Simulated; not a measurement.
# B4Sn10H12, a composed functional: a self-consistent calculation at fixed positions

Program: an electronic-structure code (development build), plane waves with its own PAW datasets. The cell is a slab in vacuum. It was generated, and needn't be a real material.

## Input

Lengths are in Å, energies in eV and positions fractional. Keys for the starting density, mixing and convergence are left out.

```yaml
crystal:
  lattice:
    - [5.232687, 0.0, 0.0]
    - [0.176886, 5.968599, 0.0]
    - [0.0, 0.0, 20.882069]
  atoms:
    - { symbol: B, position: [0.488693, 0.063411, 0.026725] }
    - { symbol: B, position: [0.535128, 0.581603, 0.283407] }
    - { symbol: Sn, position: [0.045096, 0.369547, 0.181488] }
    - { symbol: Sn, position: [0.069218, 0.885568, 0.429854] }
    - { symbol: Sn, position: [0.000365, 0.862138, 0.130428] }
    - { symbol: Sn, position: [0.065949, 0.355046, 0.38697] }
    - { symbol: Sn, position: [0.032729, 0.466736, 0.03275] }
    - { symbol: Sn, position: [0.056538, 0.984521, 0.283538] }
    - { symbol: B, position: [0.995566, 0.065409, 0.0324] }
    - { symbol: B, position: [0.041935, 0.582028, 0.277816] }
    - { symbol: Sn, position: [0.520869, 0.597794, 0.109509] }
    - { symbol: Sn, position: [0.565234, 0.08408, 0.373521] }
    - { symbol: Sn, position: [0.544069, 0.077659, 0.20312] }
    - { symbol: Sn, position: [0.569426, 0.602542, 0.457835] }
    - { symbol: H, position: [0.276242, 0.727708, 0.221299] }
    - { symbol: H, position: [0.32875, 0.209371, 0.474471] }
    - { symbol: H, position: [0.770274, 0.80041, 0.032734] }
    - { symbol: H, position: [0.827627, 0.325693, 0.276075] }
    - { symbol: H, position: [0.26999, 0.202338, 0.100875] }
    - { symbol: H, position: [0.297308, 0.717112, 0.349256] }
    - { symbol: H, position: [0.748412, 0.708945, 0.220464] }
    - { symbol: H, position: [0.826147, 0.221567, 0.474974] }
    - { symbol: H, position: [0.257654, 0.824132, 0.030327] }
    - { symbol: H, position: [0.293893, 0.321665, 0.285753] }
    - { symbol: H, position: [0.761787, 0.199267, 0.099417] }
    - { symbol: H, position: [0.812574, 0.716555, 0.347337] }
kpoints:
  mp_grid: { grid: [4, 3, 1], shift: [0.5, 0.0, 0.0] }
magnetization:
  spin_polarized: false
scf:
  occupations: { method: fermi_dirac, width: 0.0114 }
  lower_state_search: "off"
hamiltonian:
  pseudopotentials: { kind: paw }
  xc: { exchange: r2scan, correlation: pbesol }
basis:
  ecutwfc: 500
```

## Result

- Free energy: -61267.2349 eV per cell, -2356.4321 eV per atom (its zero depends on the PAW datasets)
- Energy extrapolated to zero smearing: -61267.2342 eV per cell
- Valence electrons: 164
- k-points at the start of the run: 6
- Spin: not polarised

Electrons near each atom are the smooth valence density's integral over a sphere (radii in Å: B 1.15, Sn 1.40, H 0.66). The spheres may overlap, only waves up to 11 Å⁻¹ are summed, and the values aren't ionic charges.

| Atom | Electrons |
|---|---|
| B 1 | 1.99 |
| B 2 | 2.06 |
| Sn 3 | 12.25 |
| Sn 4 | 12.17 |
| Sn 5 | 12.25 |
| Sn 6 | 12.17 |
| Sn 7 | 12.12 |
| Sn 8 | 12.24 |
| B 9 | 2.29 |
| B 10 | 2.41 |
| Sn 11 | 12.13 |
| Sn 12 | 12.13 |
| Sn 13 | 12.12 |
| Sn 14 | 11.99 |
| H 15 | 0.57 |
| H 16 | 0.55 |
| H 17 | 0.55 |
| H 18 | 0.57 |
| H 19 | 0.57 |
| H 20 | 0.57 |
| H 21 | 0.57 |
| H 22 | 0.54 |
| H 23 | 0.55 |
| H 24 | 0.56 |
| H 25 | 0.56 |
| H 26 | 0.55 |

Long-wave Fourier components of the smooth valence density, as its integral over the cell times exp(-iG·r), in electrons:

| h k l | d, Å | Re | Im |
|---|---|---|---|
| 0 0 1 | 20.882 | -0.39 | -103 |
| 0 0 2 | 10.441 | 3.69 | -0.28 |
| 0 0 3 | 6.961 | -7.45 | -43.8 |
| 0 1 0 | 5.969 | 3.40 | 0.34 |
| 0 1 1 | 5.739 | -14.8 | -10.5 |
| 0 1 -1 | 5.739 | -6.54 | 11.1 |
| 1 0 0 | 5.230 | 21.9 | -5.18 |
| 0 0 4 | 5.221 | -13.6 | 17.6 |
| 0 1 2 | 5.182 | -12.3 | 23.3 |
| 0 1 -2 | 5.182 | -27.0 | -0.45 |
| 1 0 1 | 5.074 | 5.03 | -15.0 |
| 1 0 -1 | 5.074 | 13.0 | 13.6 |
| 1 0 2 | 4.676 | 1.59 | 1.39 |
| 1 0 -2 | 4.676 | -3.82 | 1.64 |

This state isn't known to be the ground state.
